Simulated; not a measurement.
# PdPb, PBE: a self-consistent calculation at fixed positions

Program: an electronic-structure code (development build), plane waves with its own PAW datasets. The cell is a known structure type with other elements put in, then strained and with its atoms displaced. It was generated, and needn't be a real material.

## Input

Lengths are in Å, energies in eV and positions fractional. Keys for the starting density, mixing and convergence are left out.

```yaml
crystal:
  lattice:
    - [3.497865, 0.040419, -0.021321]
    - [0.040419, 3.388871, 0.039505]
    - [-0.021321, 0.039505, 3.546992]
  atoms:
    - { symbol: Pd, position: [0.481178, 0.503891, 0.469021] }
    - { symbol: Pb, position: [0.051769, 0.994459, 0.929371] }
kpoints:
  mp_grid: { grid: [5, 5, 5], shift: [0.0, 0.5, 0.5] }
magnetization:
  spin_polarized: false
scf:
  occupations: { method: fermi_dirac }
  lower_state_search: "off"
hamiltonian:
  pseudopotentials: { kind: paw }
  xc: pbe
basis:
  ecutwfc: 420
```

## Result

- Free energy: -18879.4747 eV per cell, -9439.7373 eV per atom (its zero depends on the PAW datasets)
- Energy extrapolated to zero smearing: -18879.4616 eV per cell
- Valence electrons: 32
- k-points at the start of the run: 63
- Spin: not polarised

Electrons near each atom are the smooth valence density's integral over a sphere (radii in Å: Pd 1.40, Pb 1.40). The spheres may overlap, only waves up to 11 Å⁻¹ are summed, and the values aren't ionic charges.

| Atom | Electrons |
|---|---|
| Pd 1 | 17.22 |
| Pb 2 | 12.05 |

Long-wave Fourier components of the smooth valence density, as the integral over the cell of the density times exp(-iG·r), in electrons:

| h k l | d, Å | Re | Im |
|---|---|---|---|
| 0 0 1 | 3.546 | -5.00 | 1.22 |
| 1 0 0 | 3.497 | -4.74 | -4.31 |
| 0 1 0 | 3.388 | -4.36 | 0.61 |
| 1 0 -1 | 2.506 | 14.2 | -4.90 |
| 0 1 1 | 2.478 | 14.9 | 4.37 |
| 1 0 1 | 2.474 | 15.2 | 3.71 |
| 1 1 0 | 2.462 | 15.3 | -0.75 |
| 0 1 -1 | 2.422 | 14.6 | -4.34 |
| 1 -1 0 | 2.405 | 14.7 | -0.63 |
| 1 1 1 | 2.030 | -2.93 | -1.49 |
| 1 1 -1 | 2.015 | -4.24 | -2.14 |
| 1 -1 -1 | 2.014 | -4.47 | -2.73 |
| 1 -1 1 | 1.968 | -2.70 | -2.05 |
| 0 0 2 | 1.773 | 7.76 | 4.92 |

This state isn't known to be the ground state.
